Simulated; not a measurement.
# Tl2Ti2P2S10, a composed functional: a self-consistent calculation at fixed positions

Program: an electronic-structure code (development build), plane waves with its own PAW datasets. The cell is strained, with displaced atoms. It was generated, and needn't be a real material.

## Input

Lengths are in Å, energies in eV and positions fractional. Keys for the starting density, mixing and convergence are left out.

```yaml
crystal:
  lattice:
    - [6.224349, 0.009722, -0.005801]
    - [-0.225488, 7.05964, 0.005536]
    - [-1.207838, -2.566258, 8.564476]
  atoms:
    - { symbol: Tl, position: [0.289561, 0.333782, 0.531583] }
    - { symbol: Tl, position: [0.732268, 0.701806, 0.455411] }
    - { symbol: Ti, position: [0.473611, 0.264597, 0.9973] }
    - { symbol: Ti, position: [0.459941, 0.692458, 0.997914] }
    - { symbol: P, position: [0.724243, 0.122296, 0.267462] }
    - { symbol: P, position: [0.251374, 0.882041, 0.719634] }
    - { symbol: S, position: [0.375311, 0.063518, 0.162352] }
    - { symbol: S, position: [0.593951, 0.956525, 0.833835] }
    - { symbol: S, position: [0.29023, 0.497751, 0.126518] }
    - { symbol: S, position: [0.634806, 0.463682, 0.847457] }
    - { symbol: S, position: [0.862922, 0.282121, 0.169566] }
    - { symbol: S, position: [0.175032, 0.704161, 0.825533] }
    - { symbol: S, position: [0.134726, 0.145044, 0.812163] }
    - { symbol: S, position: [0.819541, 0.842399, 0.168767] }
    - { symbol: S, position: [0.780763, 0.216113, 0.524149] }
    - { symbol: S, position: [0.216362, 0.815094, 0.488382] }
kpoints:
  mp_grid: { grid: [3, 3, 2], shift: [0.5, 0.0, 0.5] }
magnetization:
  spin_polarized: false
scf:
  occupations: { method: cold, width: 0.044 }
  lower_state_search: "off"
hamiltonian:
  pseudopotentials: { kind: paw }
  xc: { exchange: rpbe, correlation: vwn5 }
basis:
  ecutwfc: 420
```

## Result

- Free energy: -38949.8699 eV per cell, -2434.3669 eV per atom (its zero depends on the PAW datasets)
- Energy extrapolated to zero smearing: -38949.8699 eV per cell
- Valence electrons: 120
- k-points at the start of the run: 9
- Spin: not polarised

Electrons near each atom are the smooth valence density's integral over a sphere (radii in Å: Tl 1.40, Ti 1.40, P 1.39, S 1.32). The spheres may overlap, only waves up to 11 Å⁻¹ are summed, and the values aren't ionic charges.

| Atom | Electrons |
|---|---|
| Tl 1 | 11.15 |
| Tl 2 | 11.16 |
| Ti 3 | 11.10 |
| Ti 4 | 11.18 |
| P 5 | 5.52 |
| P 6 | 5.91 |
| S 7 | 5.42 |
| S 8 | 5.41 |
| S 9 | 5.47 |
| S 10 | 5.40 |
| S 11 | 5.68 |
| S 12 | 5.85 |
| S 13 | 5.54 |
| S 14 | 5.48 |
| S 15 | 5.28 |
| S 16 | 5.50 |

Long-wave Fourier components of the smooth valence density, as its integral over the cell times exp(-iG·r), in electrons:

| h k l | d, Å | Re | Im |
|---|---|---|---|
| 0 0 1 | 8.565 | 9.43 | 0.79 |
| 0 1 0 | 6.765 | -1.71 | -1.76 |
| 0 1 -1 | 6.249 | 2.36 | -1.65 |
| 1 0 0 | 6.151 | -24.0 | -5.63 |
| 1 0 -1 | 5.394 | -32.6 | -3.04 |
| 1 -1 0 | 4.723 | 9.56 | 1.72 |
| 0 1 1 | 4.695 | -1.84 | -1.99 |
| 1 0 1 | 4.676 | -6.13 | -6.35 |
| 1 1 -1 | 4.481 | 4.56 | -4.39 |
| 1 1 0 | 4.397 | 0.40 | 4.30 |
| 1 -1 1 | 4.292 | -1.72 | 0.64 |
| 0 0 2 | 4.283 | 22.2 | -0.20 |
| 0 1 -2 | 4.202 | -4.91 | 0.60 |
| 1 -1 -1 | 3.995 | -10.9 | 2.57 |

This state isn't known to be the ground state.
